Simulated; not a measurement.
# Cd3Sc, RPBE: a self-consistent calculation at fixed positions

Program: an electronic-structure code (development build), plane waves with its own PAW datasets. The cell is a known structure type with other elements put in, at an estimated volume. It was generated, and needn't be a real material.

## Input

Lengths are in Å, energies in eV and positions fractional. Keys for the starting density, mixing and convergence are left out.

```yaml
crystal:
  lattice:
    - [4.280717, 0.0, 0.0]
    - [0.0, 4.280717, 0.0]
    - [0.0, 0.0, 4.280717]
  atoms:
    - { symbol: Cd, position: [0.0, 0.5, 0.5] }
    - { symbol: Cd, position: [0.5, 0.0, 0.5] }
    - { symbol: Cd, position: [0.5, 0.5, 0.0] }
    - { symbol: Sc, position: [0.0, 0.0, 0.0] }
kpoints:
  mp_grid: { grid: [4, 4, 4], shift: [0.0, 0.0, 0.0] }
magnetization:
  spin_polarized: false
scf:
  occupations: { method: fermi_dirac }
  lower_state_search: "off"
hamiltonian:
  pseudopotentials: { kind: paw }
  xc: rpbe
basis:
  ecutwfc: 420
```

## Result

- Free energy: -26928.4859 eV per cell, -6732.1215 eV per atom (its zero depends on the PAW datasets)
- Energy extrapolated to zero smearing: -26928.4119 eV per cell
- Valence electrons: 71
- k-points at the start of the run: 10
- Spin: not polarised

Electrons near each atom are the smooth valence density's integral over a sphere (radii in Å: Cd 1.40, Sc 1.40). The spheres may overlap, only waves up to 11 Å⁻¹ are summed, and the values aren't ionic charges.

| Atom | Electrons |
|---|---|
| Cd 1 | 18.89 |
| Cd 2 | 18.89 |
| Cd 3 | 18.89 |
| Sc 4 | 9.55 |

Long-wave Fourier components of the smooth valence density, as the integral over the cell of the density times exp(-iG·r), in electrons:

| h k l | d, Å | Re | Im |
|---|---|---|---|
| 0 0 1 | 4.281 | -8.10 | 0.00 |
| 0 1 0 | 4.281 | -8.10 | 0.00 |
| 1 0 0 | 4.281 | -8.10 | 0.00 |
| 0 1 1 | 3.027 | -7.23 | 0.00 |
| 0 1 -1 | 3.027 | -7.23 | 0.00 |
| 1 0 1 | 3.027 | -7.23 | 0.00 |
| 1 0 -1 | 3.027 | -7.23 | 0.00 |
| 1 1 0 | 3.027 | -7.23 | 0.00 |
| 1 -1 0 | 3.027 | -7.23 | 0.00 |
| 1 1 1 | 2.471 | 39.8 | 0.00 |
| 1 1 -1 | 2.471 | 39.8 | 0.00 |
| 1 -1 1 | 2.471 | 39.8 | 0.00 |
| 1 -1 -1 | 2.471 | 39.8 | 0.00 |
| 0 0 2 | 2.140 | 34.4 | 0.00 |

This state isn't known to be the ground state.
